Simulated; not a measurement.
# Tb4As4S4, a composed functional +U: a self-consistent calculation at fixed positions

Program: an electronic-structure code (development build), plane waves with its own PAW datasets. The cell is a known structure type with other elements put in, then strained and with its atoms displaced. It was generated, and needn't be a real material.

## Input

Lengths are in Å, energies in eV and positions fractional. Keys for the starting density, mixing and convergence are left out.

```yaml
crystal:
  lattice:
    - [17.097087, 0.153673, -0.038657]
    - [0.034611, 3.887912, -0.016379]
    - [-0.008824, -0.016599, 3.898317]
  atoms:
    - { symbol: Tb, position: [0.353989, 0.244953, 0.228405] }
    - { symbol: Tb, position: [0.143217, 0.758313, 0.727837] }
    - { symbol: Tb, position: [0.854886, 0.222483, 0.261964] }
    - { symbol: Tb, position: [0.646567, 0.741521, 0.775653] }
    - { symbol: As, position: [0.500424, 0.241523, 0.774164] }
    - { symbol: As, position: [0.999601, 0.753327, 0.288257] }
    - { symbol: As, position: [0.997732, 0.244884, 0.722703] }
    - { symbol: As, position: [0.506437, 0.762126, 0.233017] }
    - { symbol: S, position: [0.18681, 0.253329, 0.274931] }
    - { symbol: S, position: [0.314772, 0.757054, 0.754401] }
    - { symbol: S, position: [0.682862, 0.25473, 0.232854] }
    - { symbol: S, position: [0.814763, 0.742009, 0.736288] }
kpoints:
  mp_grid: { grid: [1, 5, 5], shift: [0.5, 0.0, 0.0] }
magnetization:
  spin_polarized: false
scf:
  occupations: { method: fermi_dirac }
hamiltonian:
  pseudopotentials: { kind: paw }
  xc: { exchange: r2scan, correlation: pbe }
  hubbard:
    projectors: all-electron-ortho-atomic
    sites: [{ species: Tb, l: f, u_eff: 3.28 }]
basis:
  ecutwfc: 500
```

## Result

- Free energy: -62899.9314 eV per cell, -5241.6610 eV per atom (its zero depends on the PAW datasets)
- Energy extrapolated to zero smearing: -62899.9159 eV per cell
- Valence electrons: 160
- k-points at the start of the run: 13
- Spin: not polarised

Electrons near each atom are the smooth valence density's integral over a sphere (radii in Å: Tb 1.40, As 1.40, S 1.32). The spheres may overlap, only waves up to 11 Å⁻¹ are summed, and the values aren't ionic charges.

| Atom | Electrons |
|---|---|
| Tb 1 | 16.61 |
| Tb 2 | 16.63 |
| Tb 3 | 16.62 |
| Tb 4 | 16.65 |
| As 5 | 14.05 |
| As 6 | 14.09 |
| As 7 | 14.09 |
| As 8 | 14.05 |
| S 9 | 5.47 |
| S 10 | 5.46 |
| S 11 | 5.48 |
| S 12 | 5.47 |

Eigenvalues of the Hubbard occupation matrices (for one spin):

- Tb 1 4f: 0.02 0.02 0.03 1.00 1.00 1.00 1.00
- Tb 2 4f: 0.02 0.02 0.03 1.00 1.00 1.00 1.00
- Tb 3 4f: 0.02 0.02 0.03 1.00 1.00 1.00 1.00
- Tb 4 4f: 0.02 0.02 0.03 1.00 1.00 1.00 1.00

Long-wave Fourier components of the smooth valence density, as its integral over the cell times exp(-iG·r), in electrons:

| h k l | d, Å | Re | Im |
|---|---|---|---|
| 1 0 0 | 17.095 | 0.26 | 1.01 |
| 2 0 0 | 8.547 | 23.9 | -0.85 |
| 3 0 0 | 5.698 | 0.72 | 2.04 |
| 4 0 0 | 4.274 | -2.91 | -1.70 |
| 0 0 1 | 3.898 | -1.03 | 0.02 |
| 0 1 0 | 3.887 | 4.69 | 0.16 |
| 1 1 0 | 3.805 | 0.32 | 0.44 |
| 1 0 -1 | 3.804 | -12.6 | 1.07 |
| 1 0 1 | 3.797 | -12.3 | 1.91 |
| 1 -1 0 | 3.776 | 1.74 | -0.32 |
| 2 1 0 | 3.563 | 42.3 | 2.73 |
| 2 0 -1 | 3.553 | -40.0 | -0.04 |
| 2 0 1 | 3.541 | 36.5 | 0.59 |
| 2 -1 0 | 3.515 | -38.9 | 2.49 |

This state isn't known to be the ground state.
